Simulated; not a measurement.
# W2Fe2O7, PBE: a self-consistent calculation at fixed positions

Program: an electronic-structure code (development build), plane waves with its own PAW datasets. The cell is a crystal's, with a point defect. It was generated, and needn't be a real material.

## Input

Lengths are in Å, energies in eV and positions fractional. Keys for the starting density, mixing and convergence are left out.

```yaml
crystal:
  lattice:
    - [4.842912, -0.023601, 0.009019]
    - [-0.028421, 5.778877, -0.012359]
    - [-0.005601, -0.010665, 5.055509]
  atoms:
    - { symbol: W, position: [0.997101, 0.182895, 0.256269] }
    - { symbol: W, position: [0.998213, 0.823352, 0.747752] }
    - { symbol: Fe, position: [0.501351, 0.321481, 0.746026] }
    - { symbol: Fe, position: [0.500695, 0.680032, 0.248785] }
    - { symbol: O, position: [0.211892, 0.115276, 0.583177] }
    - { symbol: O, position: [0.792747, 0.110908, 0.926268] }
    - { symbol: O, position: [0.209403, 0.896347, 0.079022] }
    - { symbol: O, position: [0.262598, 0.384926, 0.089827] }
    - { symbol: O, position: [0.740795, 0.38571, 0.413102] }
    - { symbol: O, position: [0.738736, 0.606596, 0.913952] }
    - { symbol: O, position: [0.253468, 0.619057, 0.591493] }
kpoints:
  mp_grid: { grid: [4, 3, 4], shift: [0.0, 0.0, 0.0] }
magnetization:
  spin_polarized: false
scf:
  occupations: { method: tetrahedron }
  lower_state_search: "off"
hamiltonian:
  pseudopotentials: { kind: paw }
  xc: pbe
total_charge: -1
basis:
  ecutwfc: 420
```

## Result

- Free energy: -33687.9181 eV per cell, -3062.5380 eV per atom (its zero depends on the PAW datasets)
- Valence electrons: 103
- k-points at the start of the run: 26
- Spin: not polarised

Electrons near each atom are the smooth valence density's integral over a sphere (radii in Å: W 1.40, Fe 1.40, O 0.95). The spheres may overlap, only waves up to 11 Å⁻¹ are summed, and the values aren't ionic charges.

| Atom | Electrons |
|---|---|
| W 1 | 12.94 |
| W 2 | 12.76 |
| Fe 3 | 15.65 |
| Fe 4 | 15.42 |
| O 5 | 5.73 |
| O 6 | 5.72 |
| O 7 | 5.70 |
| O 8 | 5.66 |
| O 9 | 5.69 |
| O 10 | 5.65 |
| O 11 | 5.67 |

Long-wave Fourier components of the smooth valence density, as its integral over the cell times exp(-iG·r), in electrons:

| h k l | d, Å | Re | Im |
|---|---|---|---|
| 0 1 0 | 5.779 | -6.58 | -4.07 |
| 0 0 1 | 5.056 | 4.15 | 2.56 |
| 1 0 0 | 4.843 | -3.84 | -4.73 |
| 0 1 -1 | 3.813 | -1.22 | 1.20 |
| 0 1 1 | 3.797 | 7.74 | 4.89 |
| 1 -1 0 | 3.730 | 18.9 | -3.05 |
| 1 1 0 | 3.694 | 25.0 | -4.83 |
| 1 0 1 | 3.498 | -1.19 | 4.73 |
| 1 0 -1 | 3.496 | 2.56 | 3.34 |
| 1 -1 1 | 3.006 | 34.2 | 4.16 |
| 1 -1 -1 | 2.997 | -27.3 | 0.52 |
| 1 1 -1 | 2.986 | 31.5 | 3.50 |
| 1 1 1 | 2.979 | -35.0 | 2.40 |
| 0 2 0 | 2.889 | -17.9 | -3.82 |

This state isn't known to be the ground state.
